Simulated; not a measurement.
# YInPt, PBEsol: a self-consistent calculation at fixed positions

Program: an electronic-structure code (development build), plane waves with its own PAW datasets. The cell is a known structure type with other elements put in, at an estimated volume. It was generated, and needn't be a real material.

## Input

Lengths are in Å, energies in eV and positions fractional. Keys for the starting density, mixing and convergence are left out.

```yaml
crystal:
  lattice:
    - [0.0, 3.265807, 3.265807]
    - [3.265807, 0.0, 3.265807]
    - [3.265807, 3.265807, 0.0]
  atoms:
    - { symbol: "Y", position: [0.5, 0.5, 0.5] }
    - { symbol: In, position: [0.0, 0.0, 0.0] }
    - { symbol: Pt, position: [0.25, 0.25, 0.25] }
kpoints:
  mp_grid: { grid: [5, 5, 5], shift: [0.0, 0.0, 0.0] }
magnetization:
  spin_polarized: false
scf:
  occupations: { method: fermi_dirac }
  lower_state_search: "off"
hamiltonian:
  pseudopotentials: { kind: paw }
  xc: pbesol
basis:
  ecutwfc: 420
```

## Result

- Free energy: -21706.9219 eV per cell, -7235.6406 eV per atom (its zero depends on the PAW datasets)
- Energy extrapolated to zero smearing: -21706.8677 eV per cell
- Valence electrons: 42
- k-points at the start of the run: 10
- Spin: not polarised

Electrons near each atom are the smooth valence density's integral over a sphere (radii in Å: Y 1.40, In 1.40, Pt 1.40). The spheres may overlap, only waves up to 11 Å⁻¹ are summed, and the values aren't ionic charges.

| Atom | Electrons |
|---|---|
| Y 1 | 8.98 |
| In 2 | 11.59 |
| Pt 3 | 17.15 |

Long-wave Fourier components of the smooth valence density, as the integral over the cell of the density times exp(-iG·r), in electrons:

| h k l | d, Å | Re | Im |
|---|---|---|---|
| 0 0 1 | 3.771 | 2.40 | -13.0 |
| 0 1 0 | 3.771 | 2.40 | -13.0 |
| 1 0 0 | 3.771 | 2.40 | -13.0 |
| 1 1 1 | 3.771 | 2.40 | 13.0 |
| 0 1 1 | 3.266 | 2.11 | 0.00 |
| 1 0 1 | 3.266 | 2.11 | 0.00 |
| 1 1 0 | 3.266 | 2.11 | 0.00 |
| 0 1 -1 | 2.309 | 17.4 | 0.00 |
| 1 0 -1 | 2.309 | 17.4 | 0.00 |
| 1 1 2 | 2.309 | 17.4 | 0.00 |
| 1 -1 0 | 2.309 | 17.4 | 0.00 |
| 1 2 1 | 2.309 | 17.4 | 0.00 |
| 2 1 1 | 2.309 | 17.4 | 0.00 |
| 0 1 2 | 1.969 | 1.86 | 6.09 |

This state isn't known to be the ground state.
